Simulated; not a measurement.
# Cl4O8Rb4, a composed functional: a self-consistent calculation at fixed positions

Program: an electronic-structure code (development build), plane waves with its own PAW datasets. The cell is a known structure type with other elements put in, at an estimated volume. It was generated, and needn't be a real material.

## Input

Lengths are in Å, energies in eV and positions fractional. Keys for the starting density, mixing and convergence are left out.

```yaml
crystal:
  lattice:
    - [12.356298, 0.0, 0.0]
    - [0.0, 6.890504, 0.0]
    - [0.0, 0.0, 3.964907]
  atoms:
    - { symbol: Cl, position: [0.44022, 0.0632, 0.0] }
    - { symbol: Cl, position: [0.55978, 0.9368, 0.0] }
    - { symbol: Cl, position: [0.94022, 0.4368, 0.0] }
    - { symbol: Cl, position: [0.05978, 0.5632, 0.0] }
    - { symbol: O, position: [0.45168, 0.2584, 0.0] }
    - { symbol: O, position: [0.54832, 0.7416, 0.0] }
    - { symbol: O, position: [0.95168, 0.2416, 0.0] }
    - { symbol: O, position: [0.04832, 0.7584, 0.0] }
    - { symbol: O, position: [0.34863, 0.97059, 0.0] }
    - { symbol: O, position: [0.65137, 0.02941, 0.0] }
    - { symbol: O, position: [0.84863, 0.52941, 0.0] }
    - { symbol: O, position: [0.15137, 0.47059, 0.0] }
    - { symbol: Rb, position: [0.3472, 0.59303, 0.5] }
    - { symbol: Rb, position: [0.6528, 0.40697, 0.5] }
    - { symbol: Rb, position: [0.8472, 0.90697, 0.5] }
    - { symbol: Rb, position: [0.1528, 0.09303, 0.5] }
kpoints:
  mp_grid: { grid: [2, 3, 5], shift: [0.0, 0.5, 0.5] }
magnetization:
  spin_polarized: false
scf:
  occupations: { method: cold, width: 0.1733 }
  lower_state_search: "off"
hamiltonian:
  pseudopotentials: { kind: paw }
  xc:
    exchange: { pbe: { weight: 1.0, kappa: 1.202, mu: 0.1806 } }
    correlation: pbesol
basis:
  ecutwfc: 420
```

## Result

- Free energy: -21811.1130 eV per cell, -1363.1946 eV per atom (its zero depends on the PAW datasets)
- Energy extrapolated to zero smearing: -21811.1144 eV per cell
- Valence electrons: 112
- k-points at the start of the run: 12
- Spin: not polarised

Electrons near each atom are the smooth valence density's integral over a sphere (radii in Å: Cl 1.28, O 0.95, Rb 1.40). The spheres may overlap, only waves up to 11 Å⁻¹ are summed, and the values aren't ionic charges.

| Atom | Electrons |
|---|---|
| Cl 1 | 10.70 |
| Cl 2 | 10.70 |
| Cl 3 | 10.70 |
| Cl 4 | 10.70 |
| O 5 | 6.13 |
| O 6 | 6.13 |
| O 7 | 6.13 |
| O 8 | 6.13 |
| O 9 | 6.25 |
| O 10 | 6.25 |
| O 11 | 6.25 |
| O 12 | 6.25 |
| Rb 13 | 7.45 |
| Rb 14 | 7.45 |
| Rb 15 | 7.45 |
| Rb 16 | 7.45 |

Long-wave Fourier components of the smooth valence density, as its integral over the cell times exp(-iG·r), in electrons:

| h k l | d, Å | Re | Im |
|---|---|---|---|
| 2 0 0 | 6.178 | 18.7 | 0.00 |
| 1 1 0 | 6.018 | -18.1 | 0.00 |
| 1 -1 0 | 6.018 | -18.1 | 0.00 |
| 2 1 0 | 4.600 | 1.04 | 0.00 |
| 2 -1 0 | 4.600 | -1.04 | 0.00 |
| 0 0 1 | 3.965 | 35.9 | 0.00 |
| 3 1 0 | 3.535 | -3.73 | 0.00 |
| 3 -1 0 | 3.535 | -3.73 | 0.00 |
| 0 2 0 | 3.445 | 18.1 | 0.00 |
| 2 0 1 | 3.337 | 26.6 | 0.00 |
| 2 0 -1 | 3.337 | 26.6 | 0.00 |
| 1 2 0 | 3.319 | -11.7 | 0.00 |
| 1 -2 0 | 3.319 | 11.7 | 0.00 |
| 1 1 1 | 3.311 | -31.2 | 0.00 |

This state isn't known to be the ground state.
